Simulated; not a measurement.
# W3Sr2, PBE: a self-consistent calculation at fixed positions

Program: an electronic-structure code (development build), plane waves with its own PAW datasets. The cell is a known structure type with other elements put in, at an estimated volume. It was generated, and needn't be a real material.

## Input

Lengths are in Å, energies in eV and positions fractional. Keys for the starting density, mixing and convergence are left out.

```yaml
crystal:
  lattice:
    - [-2.100963, 3.483293, 4.352264]
    - [4.201927, 0.0, 0.0]
    - [2.100963, 3.483293, -4.352264]
  atoms:
    - { symbol: W, position: [0.0, 0.0, 0.0] }
    - { symbol: W, position: [0.7032, 0.5, 0.7032] }
    - { symbol: W, position: [0.2968, 0.5, 0.2968] }
    - { symbol: Sr, position: [0.7245, 0.2245, 0.2755] }
    - { symbol: Sr, position: [0.2755, 0.7755, 0.7245] }
kpoints:
  mp_grid: { grid: [4, 5, 4], shift: [0.0, 0.0, 0.0] }
magnetization:
  spin_polarized: false
scf:
  occupations: { method: fermi_dirac }
  lower_state_search: "off"
hamiltonian:
  pseudopotentials: { kind: paw }
  xc: pbe
basis:
  ecutwfc: 420
```

## Result

- Free energy: -38234.3409 eV per cell, -7646.8682 eV per atom (its zero depends on the PAW datasets)
- Energy extrapolated to zero smearing: -38234.1937 eV per cell
- Valence electrons: 62
- k-points at the start of the run: 27
- Spin: not polarised

Electrons near each atom are the smooth valence density's integral over a sphere (radii in Å: W 1.40, Sr 1.40). The spheres may overlap, only waves up to 11 Å⁻¹ are summed, and the values aren't ionic charges.

| Atom | Electrons |
|---|---|
| W 1 | 12.12 |
| W 2 | 12.21 |
| W 3 | 12.21 |
| Sr 4 | 8.23 |
| Sr 5 | 8.23 |

Long-wave Fourier components of the smooth valence density, as its integral over the cell times exp(-iG·r), in electrons:

| h k l | d, Å | Re | Im |
|---|---|---|---|
| 0 0 1 | 5.439 | 2.33 | 0.00 |
| 1 0 0 | 5.439 | 2.33 | 0.00 |
| 1 0 -1 | 4.352 | 17.7 | 0.00 |
| 1 -1 -1 | 3.784 | -7.27 | 0.00 |
| 0 1 0 | 3.784 | -7.26 | 0.00 |
| 0 1 1 | 3.598 | 2.57 | 0.00 |
| 1 -1 0 | 3.598 | 2.57 | 0.00 |
| 1 0 1 | 3.483 | 5.34 | 0.00 |
| 0 1 -1 | 2.773 | 18.4 | 0.00 |
| 1 1 0 | 2.773 | 18.4 | 0.00 |
| 1 -1 -2 | 2.773 | 18.4 | 0.00 |
| 2 -1 -1 | 2.773 | 18.4 | 0.00 |
| 0 0 2 | 2.720 | -12.0 | 0.00 |
| 2 0 0 | 2.720 | -12.0 | 0.00 |

This state isn't known to be the ground state.
